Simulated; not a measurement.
# C3Lu, PBE: a self-consistent calculation at fixed positions

Program: an electronic-structure code (development build), plane waves with its own PAW datasets. The cell is a known structure type with other elements put in, then strained and with its atoms displaced. It was generated, and needn't be a real material.

## Input

Lengths are in Å, energies in eV and positions fractional. Keys for the starting density, mixing and convergence are left out.

```yaml
crystal:
  lattice:
    - [3.574415, 0.005172, 0.109968]
    - [0.005172, 3.589886, 0.009056]
    - [0.109968, 0.009056, 3.440522]
  atoms:
    - { symbol: C, position: [0.950764, 0.524342, 0.478744] }
    - { symbol: C, position: [0.477611, 0.027837, 0.496836] }
    - { symbol: C, position: [0.485743, 0.509152, 0.98362] }
    - { symbol: Lu, position: [0.976477, 0.008173, 0.993424] }
kpoints:
  mp_grid: { grid: [5, 5, 5], shift: [0.5, 0.0, 0.5] }
magnetization:
  spin_polarized: false
scf:
  occupations: { method: fermi_dirac }
  lower_state_search: "off"
hamiltonian:
  pseudopotentials: { kind: paw }
  xc: pbe
basis:
  ecutwfc: 420
```

## Result

- Free energy: -15477.2006 eV per cell, -3869.3002 eV per atom (its zero depends on the PAW datasets)
- Energy extrapolated to zero smearing: -15477.1734 eV per cell
- Valence electrons: 37
- k-points at the start of the run: 63
- Spin: not polarised

Electrons near each atom are the smooth valence density's integral over a sphere (radii in Å: C 1.06, Lu 1.40). The spheres may overlap, only waves up to 11 Å⁻¹ are summed, and the values aren't ionic charges.

| Atom | Electrons |
|---|---|
| C 1 | 3.32 |
| C 2 | 3.32 |
| C 3 | 3.28 |
| Lu 4 | 23.22 |

Long-wave Fourier components of the smooth valence density, as its integral over the cell times exp(-iG·r), in electrons:

| h k l | d, Å | Re | Im |
|---|---|---|---|
| 0 1 0 | 3.590 | 16.3 | -0.86 |
| 1 0 0 | 3.569 | 16.0 | 2.96 |
| 0 0 1 | 3.436 | 16.0 | 0.62 |
| 1 0 1 | 2.557 | 13.6 | 2.09 |
| 1 1 0 | 2.534 | 13.5 | 1.33 |
| 1 -1 0 | 2.528 | 13.5 | 1.96 |
| 0 1 1 | 2.488 | 13.4 | 0.01 |
| 0 1 -1 | 2.476 | 13.3 | -1.28 |
| 1 0 -1 | 2.401 | 13.0 | 1.51 |
| 1 1 1 | 2.088 | 16.6 | 2.28 |
| 1 -1 1 | 2.077 | 15.9 | 4.47 |
| 1 -1 -1 | 1.997 | 15.5 | 2.67 |
| 1 1 -1 | 1.994 | 15.7 | 0.56 |
| 0 2 0 | 1.795 | 13.3 | -1.76 |

This state isn't known to be the ground state.
